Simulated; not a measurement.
# K2As2In2, BLYP: a self-consistent calculation at fixed positions

Program: an electronic-structure code (development build), plane waves with its own PAW datasets. The cell is a known structure type with other elements put in, then strained and with its atoms displaced. It was generated, and needn't be a real material.

## Input

Lengths are in Å, energies in eV and positions fractional. Keys for the starting density, mixing and convergence are left out.

```yaml
crystal:
  lattice:
    - [4.197772, -0.031389, 0.014332]
    - [-2.126069, 3.612639, -0.047216]
    - [0.044867, -0.144772, 13.132519]
  atoms:
    - { symbol: K, position: [0.316257, 0.690786, 0.016108] }
    - { symbol: K, position: [0.709414, 0.395288, 0.496302] }
    - { symbol: As, position: [0.294609, 0.639315, 0.696236] }
    - { symbol: As, position: [0.692562, 0.364274, 0.155111] }
    - { symbol: In, position: [0.955004, 0.961154, 0.271643] }
    - { symbol: In, position: [0.012577, 0.943894, 0.78063] }
kpoints:
  mp_grid: { grid: [5, 5, 2], shift: [0.0, 0.0, 0.0] }
magnetization:
  spin_polarized: false
scf:
  occupations: { method: fermi_dirac }
  lower_state_search: "off"
hamiltonian:
  pseudopotentials: { kind: paw }
  xc: blyp
basis:
  ecutwfc: 420
```

## Result

- Free energy: -24049.0587 eV per cell, -4008.1765 eV per atom (its zero depends on the PAW datasets)
- Energy extrapolated to zero smearing: -24048.9756 eV per cell
- Valence electrons: 74
- k-points at the start of the run: 26
- Spin: not polarised

Electrons near each atom are the smooth valence density's integral over a sphere (radii in Å: K 1.40, As 1.40, In 1.40). The spheres may overlap, only waves up to 11 Å⁻¹ are summed, and the values aren't ionic charges.

| Atom | Electrons |
|---|---|
| K 1 | 7.91 |
| K 2 | 7.82 |
| As 3 | 14.12 |
| As 4 | 14.03 |
| In 5 | 11.42 |
| In 6 | 11.55 |

Long-wave Fourier components of the smooth valence density, as its integral over the cell times exp(-iG·r), in electrons:

| h k l | d, Å | Re | Im |
|---|---|---|---|
| 0 0 1 | 13.130 | 4.06 | 0.47 |
| 0 0 2 | 6.565 | -22.2 | -15.2 |
| 0 0 3 | 4.377 | -3.17 | -10.9 |
| 1 -1 0 | 3.649 | -1.36 | -5.13 |
| 1 0 0 | 3.602 | 6.18 | 1.79 |
| 0 1 0 | 3.596 | -4.70 | 7.11 |
| 1 -1 1 | 3.531 | -15.1 | -1.95 |
| 1 -1 -1 | 3.500 | 10.3 | 1.96 |
| 0 1 -1 | 3.488 | 16.4 | 2.29 |
| 1 0 -1 | 3.478 | -22.8 | -2.60 |
| 1 0 1 | 3.469 | 19.6 | -0.99 |
| 0 1 1 | 3.449 | -14.2 | 0.81 |
| 0 0 4 | 3.283 | 17.5 | 6.11 |
| 1 -1 2 | 3.212 | -14.8 | 12.2 |

This state isn't known to be the ground state.
